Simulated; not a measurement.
# Sn8Li2Rh2, PBE: a self-consistent calculation at fixed positions

Program: an electronic-structure code (development build), plane waves with its own PAW datasets. The cell is a crystal's, with a point defect. It was generated, and needn't be a real material.

## Input

Lengths are in Å, energies in eV and positions fractional. Keys for the starting density, mixing and convergence are left out.

```yaml
crystal:
  lattice:
    - [-0.176811, 6.960549, -0.095464]
    - [6.527694, -0.176811, -0.113698]
    - [3.273514, 3.474213, -5.846123]
  atoms:
    - { symbol: Sn, position: [0.972159, 0.017492, 0.988278] }
    - { symbol: Li, position: [0.513377, 0.457505, 0.018042] }
    - { symbol: Rh, position: [0.263117, 0.288894, 0.443226] }
    - { symbol: Rh, position: [0.744494, 0.777278, 0.47214] }
    - { symbol: Sn, position: [0.69274, 0.527109, 0.25838] }
    - { symbol: Sn, position: [0.476374, 0.019923, 0.258276] }
    - { symbol: Sn, position: [0.976697, 0.204697, 0.307356] }
    - { symbol: Li, position: [0.211319, 0.732856, 0.263745] }
    - { symbol: Sn, position: [0.796917, 0.28807, 0.751346] }
    - { symbol: Sn, position: [0.933398, 0.775155, 0.800819] }
    - { symbol: Sn, position: [0.475792, 0.977987, 0.7358] }
    - { symbol: Sn, position: [0.261635, 0.466542, 0.739211] }
kpoints:
  mp_grid: { grid: [3, 3, 3], shift: [0.5, 0.0, 0.5] }
magnetization:
  spin_polarized: false
scf:
  occupations: { method: fermi_dirac }
  lower_state_search: "off"
hamiltonian:
  pseudopotentials: { kind: paw }
  xc: pbe
basis:
  ecutwfc: 420
```

## Result

- Free energy: -61408.3020 eV per cell, -5117.3585 eV per atom (its zero depends on the PAW datasets)
- Energy extrapolated to zero smearing: -61408.2104 eV per cell
- Valence electrons: 152
- k-points at the start of the run: 14
- Spin: not polarised

Electrons near each atom are the smooth valence density's integral over a sphere (radii in Å: Sn 1.40, Li 1.40, Rh 1.40). The spheres may overlap, only waves up to 11 Å⁻¹ are summed, and the values aren't ionic charges.

| Atom | Electrons |
|---|---|
| Sn 1 | 12.54 |
| Li 2 | 3.00 |
| Rh 3 | 16.24 |
| Rh 4 | 16.18 |
| Sn 5 | 12.40 |
| Sn 6 | 12.27 |
| Sn 7 | 12.29 |
| Li 8 | 2.70 |
| Sn 9 | 12.31 |
| Sn 10 | 12.37 |
| Sn 11 | 12.17 |
| Sn 12 | 12.23 |

Long-wave Fourier components of the smooth valence density, as its integral over the cell times exp(-iG·r), in electrons:

| h k l | d, Å | Re | Im |
|---|---|---|---|
| 1 0 1 | 6.024 | 15.5 | 10.4 |
| 1 0 0 | 5.869 | 5.48 | 13.4 |
| 0 1 1 | 5.756 | 0.46 | 2.60 |
| 0 0 1 | 5.737 | -18.1 | 2.10 |
| 0 1 0 | 5.583 | 10.4 | -10.5 |
| 1 -1 0 | 4.886 | 21.8 | 7.38 |
| 1 1 1 | 4.633 | 8.47 | 6.58 |
| 1 -1 -1 | 3.731 | -7.08 | 3.99 |
| 1 -1 1 | 3.709 | -13.6 | -20.6 |
| 1 1 2 | 3.686 | -3.58 | 3.32 |
| 1 1 0 | 3.528 | -18.5 | 0.29 |
| 2 0 1 | 3.475 | 15.1 | -0.89 |
| 1 0 2 | 3.393 | 9.17 | 8.76 |
| 0 1 2 | 3.351 | 9.53 | 9.71 |

This state isn't known to be the ground state.
